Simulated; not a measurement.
# BeTe, a composed functional: a self-consistent calculation at fixed positions

Program: an electronic-structure code (development build), plane waves with its own PAW datasets. The cell matches entry 9008838 of the Crystallography Open Database, at 1.047 times its volume per atom.

## Input

Lengths are in Å, energies in eV and positions fractional. Keys for the starting density, mixing and convergence are left out.

```yaml
crystal:
  lattice:
    - [0.0, 2.812925, 2.812925]
    - [2.812925, 0.0, 2.812925]
    - [2.812925, 2.812925, 0.0]
  atoms:
    - { symbol: Be, position: [0.0, 0.0, 0.0] }
    - { symbol: Te, position: [0.25, 0.25, 0.25] }
kpoints:
  mp_grid: { grid: [3, 3, 3], shift: [0, 0, 0] }
magnetization:
  spin_polarized: false
scf:
  occupations: { method: fermi_dirac, width: 0.0197 }
hamiltonian:
  pseudopotentials: { kind: paw }
  xc: { preset: r2scan0, exx: 0.231 }
basis:
  ecutwfc: 500
```

## Result

The hybrid ran on the mesh above. Its free energy and density were then corrected to a 6×6×6 mesh, by adding the change that an r2SCAN run showed between the two meshes.

- Free energy: -7089.2056 eV per cell, -3544.6028 eV per atom (its zero depends on the PAW datasets)
- Valence electrons: 18
- k-points at the start of the run: 4
- Spin: not polarised

Electrons near each atom are the smooth valence density's integral over a sphere (radii in Å: Be 1.31, Te 1.40). The spheres may overlap, only waves up to 11 Å⁻¹ are summed, and the values aren't ionic charges.

| Atom | Electrons |
|---|---|
| Be 1 | 1.89 |
| Te 2 | 14.32 |

Long-wave Fourier components of the smooth valence density, as its integral over the cell times exp(-iG·r), in electrons:

| h k l | d, Å | Re | Im |
|---|---|---|---|
| 0 0 1 | 3.248 | 0.66 | -10.1 |
| 0 1 0 | 3.248 | 0.66 | -10.1 |
| 1 0 0 | 3.248 | 0.66 | -10.1 |
| 1 1 1 | 3.248 | 0.66 | 10.1 |
| 0 1 1 | 2.813 | -8.46 | 0.00 |
| 1 0 1 | 2.813 | -8.46 | 0.00 |
| 1 1 0 | 2.813 | -8.46 | 0.00 |
| 0 1 -1 | 1.989 | 5.93 | 0.00 |
| 1 0 -1 | 1.989 | 5.93 | 0.00 |
| 1 1 2 | 1.989 | 5.93 | 0.00 |
| 1 -1 0 | 1.989 | 5.93 | 0.00 |
| 1 2 1 | 1.989 | 5.93 | 0.00 |
| 2 1 1 | 1.989 | 5.93 | 0.00 |
| 0 1 2 | 1.696 | -0.11 | 4.64 |

This state isn't known to be the ground state.
